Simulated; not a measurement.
# ReYBa2O6, r2SCAN: a self-consistent calculation at fixed positions

Program: an electronic-structure code (development build), plane waves with its own PAW datasets. The cell is a known structure type with other elements put in, at an estimated volume. It was generated, and needn't be a real material.

## Input

Lengths are in Å, energies in eV and positions fractional. Keys for the starting density, mixing and convergence are left out.

```yaml
crystal:
  lattice:
    - [0.0, 4.18016315, 4.18016315]
    - [4.18016315, 0.0, 4.18016315]
    - [4.18016315, 4.18016315, 0.0]
  atoms:
    - { symbol: Re, position: [0.0, 0.0, 0.0], spin: 2.0 }
    - { symbol: "Y", position: [0.5, 0.5, 0.5] }
    - { symbol: Ba, position: [0.25, 0.25, 0.25] }
    - { symbol: Ba, position: [0.75, 0.75, 0.75] }
    - { symbol: O, position: [0.766736001, 0.233263999, 0.233263999] }
    - { symbol: O, position: [0.233263999, 0.766736001, 0.766736001] }
    - { symbol: O, position: [0.233263999, 0.766736001, 0.233263999] }
    - { symbol: O, position: [0.766736001, 0.233263999, 0.766736001] }
    - { symbol: O, position: [0.233263999, 0.233263999, 0.766736001] }
    - { symbol: O, position: [0.766736001, 0.766736001, 0.233263999] }
kpoints:
  mp_grid: { grid: [4, 4, 4], shift: [0.0, 0.0, 0.0] }
magnetization:
  spin_polarized: true
scf:
  occupations: { method: gaussian, width: 0.0481 }
hamiltonian:
  pseudopotentials: { kind: paw }
  xc: r2scan
basis:
  ecutwfc: 500
```

## Result

- Free energy: -30094.6129 eV per cell, -3009.4613 eV per atom (its zero depends on the PAW datasets)
- Energy extrapolated to zero smearing: -30094.6111 eV per cell
- Valence electrons: 82
- k-points at the start of the run: 8
- Spin: collinear
- Total spin moment of the cell: about 2.0 μB

Electrons near each atom are the smooth valence density's integral over a sphere (radii in Å: Re 1.40, Y 1.40, Ba 1.40, O 0.95). The spheres may overlap, only waves up to 11 Å⁻¹ are summed, and the values aren't ionic charges. The spin moments are the program's own, from other spheres that don't overlap.

| Atom | Electrons | Spin moment, μB |
|---|---|---|
| Re 1 | 14.46 | 0.89 |
| Y 2 | 9.16 | 0.03 |
| Ba 3 | 7.36 | 0.01 |
| Ba 4 | 7.36 | 0.01 |
| O 5 | 5.77 | 0.04 |
| O 6 | 5.77 | 0.04 |
| O 7 | 5.77 | 0.04 |
| O 8 | 5.77 | 0.04 |
| O 9 | 5.77 | 0.04 |
| O 10 | 5.77 | 0.04 |

Long-wave Fourier components of the smooth valence density, as its integral over the cell times exp(-iG·r), in electrons:

| h k l | d, Å | Re | Im |
|---|---|---|---|
| 0 0 1 | 4.827 | 6.98 | 0.00 |
| 0 1 0 | 4.827 | 6.98 | 0.00 |
| 1 0 0 | 4.827 | 6.98 | 0.00 |
| 1 1 1 | 4.827 | 6.98 | 0.00 |
| 0 1 1 | 4.180 | 17.5 | 0.00 |
| 1 0 1 | 4.180 | 17.5 | 0.00 |
| 1 1 0 | 4.180 | 17.5 | 0.00 |
| 1 2 1 | 2.956 | 11.1 | 0.00 |
| 2 1 1 | 2.956 | 11.1 | 0.00 |
| 0 1 -1 | 2.956 | 11.1 | 0.00 |
| 1 0 -1 | 2.956 | 11.1 | 0.00 |
| 1 1 2 | 2.956 | 11.1 | 0.00 |
| 1 -1 0 | 2.956 | 11.1 | 0.00 |
| 0 1 2 | 2.521 | 1.52 | 0.00 |

This state isn't known to be the ground state.
